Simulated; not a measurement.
# CrO2Cu, PBE +U: a self-consistent calculation at fixed positions

Program: an electronic-structure code (development build), plane waves with its own PAW datasets. The cell is a known structure type with other elements put in, then strained and with its atoms displaced. It was generated, and needn't be a real material.

## Input

Lengths are in Å, energies in eV and positions fractional. Keys for the starting density, mixing and convergence are left out.

```yaml
crystal:
  lattice:
    - [2.834133, 0.09722, 0.060513]
    - [-1.332871, 2.517755, -0.018541]
    - [0.068949, -1.682945, 5.931619]
  atoms:
    - { symbol: Cr, position: [0.504994, 0.998638, 0.5076] }
    - { symbol: O, position: [0.123381, 0.237159, 0.335581] }
    - { symbol: O, position: [0.880059, 0.770719, 0.665559] }
    - { symbol: Cu, position: [0.996234, 0.994743, 0.002308] }
kpoints:
  mp_grid: { grid: [7, 7, 3], shift: [0.5, 0.0, 0.0] }
magnetization:
  spin_polarized: true
scf:
  occupations: { method: methfessel_paxton, width: 0.0191 }
hamiltonian:
  pseudopotentials: { kind: paw }
  xc: pbe
  hubbard:
    projectors: all-electron-ortho-atomic
    sites:
      - { species: Cr, l: d, u: 5.27, j: 0.85 }
      - { species: Cu, l: d, u: 2.42, j: 0.75 }
basis:
  ecutwfc: 420
```

## Result

- Free energy: -11135.6243 eV per cell, -2783.9061 eV per atom (its zero depends on the PAW datasets)
- Energy extrapolated to zero smearing: -11135.6243 eV per cell
- Valence electrons: 45
- k-points at the start of the run: 74
- Spin: collinear
- Total spin moment of the cell: about 3.0 μB

Electrons near each atom are the smooth valence density's integral over a sphere (radii in Å: Cr 1.40, O 0.95, Cu 1.40). The spheres may overlap, only waves up to 11 Å⁻¹ are summed, and the values aren't ionic charges. The spin moments are the program's own, from other spheres that don't overlap.

| Atom | Electrons | Spin moment, μB |
|---|---|---|
| Cr 1 | 14.53 | 2.28 |
| O 2 | 5.79 | 0.01 |
| O 3 | 5.83 | 0.01 |
| Cu 4 | 18.46 | 0.01 |

Long-wave Fourier components of the smooth valence density, as its integral over the cell times exp(-iG·r), in electrons:

| h k l | d, Å | Re | Im |
|---|---|---|---|
| 0 0 1 | 5.935 | -0.45 | 0.34 |
| 0 0 2 | 2.968 | 19.4 | -1.26 |
| 1 0 0 | 2.538 | 10.8 | 0.52 |
| 0 1 -1 | 2.533 | 11.4 | 0.03 |
| 0 1 0 | 2.467 | 22.0 | 0.49 |
| 1 0 -1 | 2.424 | 22.7 | 0.60 |
| 1 -1 0 | 2.377 | 10.7 | 0.26 |
| 1 -1 1 | 2.344 | 21.6 | -0.95 |
| 1 0 1 | 2.252 | 13.1 | -0.38 |
| 0 1 -2 | 2.214 | 13.2 | 1.64 |
| 1 -1 -1 | 2.090 | 12.7 | 0.00 |
| 0 1 1 | 2.087 | -0.97 | 0.66 |
| 1 0 -2 | 2.033 | -1.10 | 0.20 |
| 1 -1 2 | 2.026 | -0.87 | 0.42 |

This state isn't known to be the ground state.
